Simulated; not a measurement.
# O3Sn2K2, PBE: a self-consistent calculation at fixed positions

Program: an electronic-structure code (development build), plane waves with its own PAW datasets. The cell is strained, with displaced atoms. It was generated, and needn't be a real material.

## Input

Lengths are in Å, energies in eV and positions fractional. Keys for the starting density, mixing and convergence are left out.

```yaml
crystal:
  lattice:
    - [3.02283, 1.743575, 4.810948]
    - [-3.021032, 1.739436, 4.81132]
    - [-0.002685, -3.491982, 4.814388]
  atoms:
    - { symbol: O, position: [0.025686, 0.973525, 0.458105] }
    - { symbol: O, position: [0.524692, 0.006801, 0.980843] }
    - { symbol: O, position: [0.001505, 0.490686, 0.002636] }
    - { symbol: Sn, position: [0.236245, 0.264087, 0.262159] }
    - { symbol: Sn, position: [0.777459, 0.772273, 0.737458] }
    - { symbol: K, position: [0.972866, 0.00815, 0.018128] }
    - { symbol: K, position: [0.482782, 0.505612, 0.516824] }
kpoints:
  mp_grid: { grid: [4, 4, 4], shift: [0.5, 0.5, 0.0] }
magnetization:
  spin_polarized: false
scf:
  occupations: { method: fermi_dirac }
  lower_state_search: "off"
hamiltonian:
  pseudopotentials: { kind: paw }
  xc: pbe
basis:
  ecutwfc: 420
```

## Result

- Free energy: -16828.3370 eV per cell, -2404.0481 eV per atom (its zero depends on the PAW datasets)
- Energy extrapolated to zero smearing: -16828.3369 eV per cell
- Valence electrons: 64
- k-points at the start of the run: 32
- Spin: not polarised

Electrons near each atom are the smooth valence density's integral over a sphere (radii in Å: O 0.95, Sn 1.40, K 1.40). The spheres may overlap, only waves up to 11 Å⁻¹ are summed, and the values aren't ionic charges.

| Atom | Electrons |
|---|---|
| O 1 | 5.69 |
| O 2 | 5.62 |
| O 3 | 5.64 |
| Sn 4 | 12.21 |
| Sn 5 | 12.58 |
| K 6 | 7.86 |
| K 7 | 7.84 |

Long-wave Fourier components of the smooth valence density, as its integral over the cell times exp(-iG·r), in electrons:

| h k l | d, Å | Re | Im |
|---|---|---|---|
| 0 0 1 | 4.922 | 3.99 | -0.90 |
| 1 0 0 | 4.922 | 8.23 | 0.26 |
| 0 1 0 | 4.917 | 5.99 | 0.23 |
| 1 1 1 | 4.812 | -17.9 | -0.77 |
| 0 1 1 | 4.240 | -12.3 | -1.75 |
| 1 0 1 | 4.237 | -12.8 | 0.72 |
| 1 1 0 | 4.234 | -12.4 | 5.18 |
| 1 0 -1 | 3.023 | 21.9 | 5.02 |
| 1 -1 0 | 3.022 | 21.5 | 2.36 |
| 0 1 -1 | 3.020 | 21.7 | -1.83 |
| 1 1 2 | 2.973 | 20.5 | -1.67 |
| 2 1 1 | 2.971 | 20.7 | -3.47 |
| 1 2 1 | 2.970 | 21.2 | -5.77 |
| 1 -1 -1 | 2.577 | -14.1 | 3.56 |

This state isn't known to be the ground state.
